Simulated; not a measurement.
# CsCd4As3, r2SCAN: a self-consistent calculation at fixed positions

Program: an electronic-structure code (development build), plane waves with its own PAW datasets. The cell is strained, with displaced atoms. It was generated, and needn't be a real material.

## Input

Lengths are in Å, energies in eV and positions fractional. Keys for the starting density, mixing and convergence are left out.

```yaml
crystal:
  lattice:
    - [4.400323, -0.113523, 0.008194]
    - [-0.113523, 4.473114, -0.025011]
    - [0.019646, -0.059968, 10.759074]
  atoms:
    - { symbol: Cs, position: [0.019402, 0.041706, 0.498435] }
    - { symbol: Cd, position: [0.107226, 0.50824, 0.175869] }
    - { symbol: Cd, position: [0.488905, 0.978802, 0.181171] }
    - { symbol: Cd, position: [0.956767, 0.499476, 0.853896] }
    - { symbol: Cd, position: [0.496604, 0.97877, 0.84616] }
    - { symbol: As, position: [0.537248, 0.544391, 0.300057] }
    - { symbol: As, position: [0.512312, 0.534938, 0.702672] }
    - { symbol: As, position: [0.015843, 0.088861, 0.979632] }
kpoints:
  mp_grid: { grid: [4, 4, 2], shift: [0.0, 0.5, 0.5] }
magnetization:
  spin_polarized: false
scf:
  occupations: { method: fermi_dirac, width: 0.0525 }
  lower_state_search: "off"
hamiltonian:
  pseudopotentials: { kind: paw }
  xc: r2scan
basis:
  ecutwfc: 500
```

## Result

- Free energy: -53352.9743 eV per cell, -6669.1218 eV per atom (its zero depends on the PAW datasets)
- Energy extrapolated to zero smearing: -53352.9724 eV per cell
- Valence electrons: 134
- k-points at the start of the run: 16
- Spin: not polarised

Electrons near each atom are the smooth valence density's integral over a sphere (radii in Å: Cs 1.40, Cd 1.40, As 1.40). The spheres may overlap, only waves up to 11 Å⁻¹ are summed, and the values aren't ionic charges.

| Atom | Electrons |
|---|---|
| Cs 1 | 6.69 |
| Cd 2 | 18.90 |
| Cd 3 | 18.86 |
| Cd 4 | 18.94 |
| Cd 5 | 18.85 |
| As 6 | 14.36 |
| As 7 | 14.13 |
| As 8 | 14.30 |

Long-wave Fourier components of the smooth valence density, as its integral over the cell times exp(-iG·r), in electrons:

| h k l | d, Å | Re | Im |
|---|---|---|---|
| 0 0 1 | 10.758 | 36.9 | -1.61 |
| 0 0 2 | 5.379 | -35.0 | 9.60 |
| 0 1 0 | 4.468 | -8.85 | 3.39 |
| 1 0 0 | 4.396 | -11.1 | -5.31 |
| 0 1 -1 | 4.143 | 8.85 | -5.70 |
| 0 1 1 | 4.111 | 13.6 | -3.26 |
| 1 0 1 | 4.074 | 2.38 | -0.77 |
| 1 0 -1 | 4.065 | 24.4 | -7.70 |
| 0 0 3 | 3.586 | -33.1 | 19.4 |
| 0 1 -2 | 3.456 | 26.9 | -15.8 |
| 0 1 2 | 3.419 | 29.4 | -11.1 |
| 1 0 2 | 3.409 | 23.8 | 5.41 |
| 1 0 -2 | 3.398 | 48.1 | -3.57 |
| 1 -1 0 | 3.217 | -19.0 | 14.1 |

This state isn't known to be the ground state.
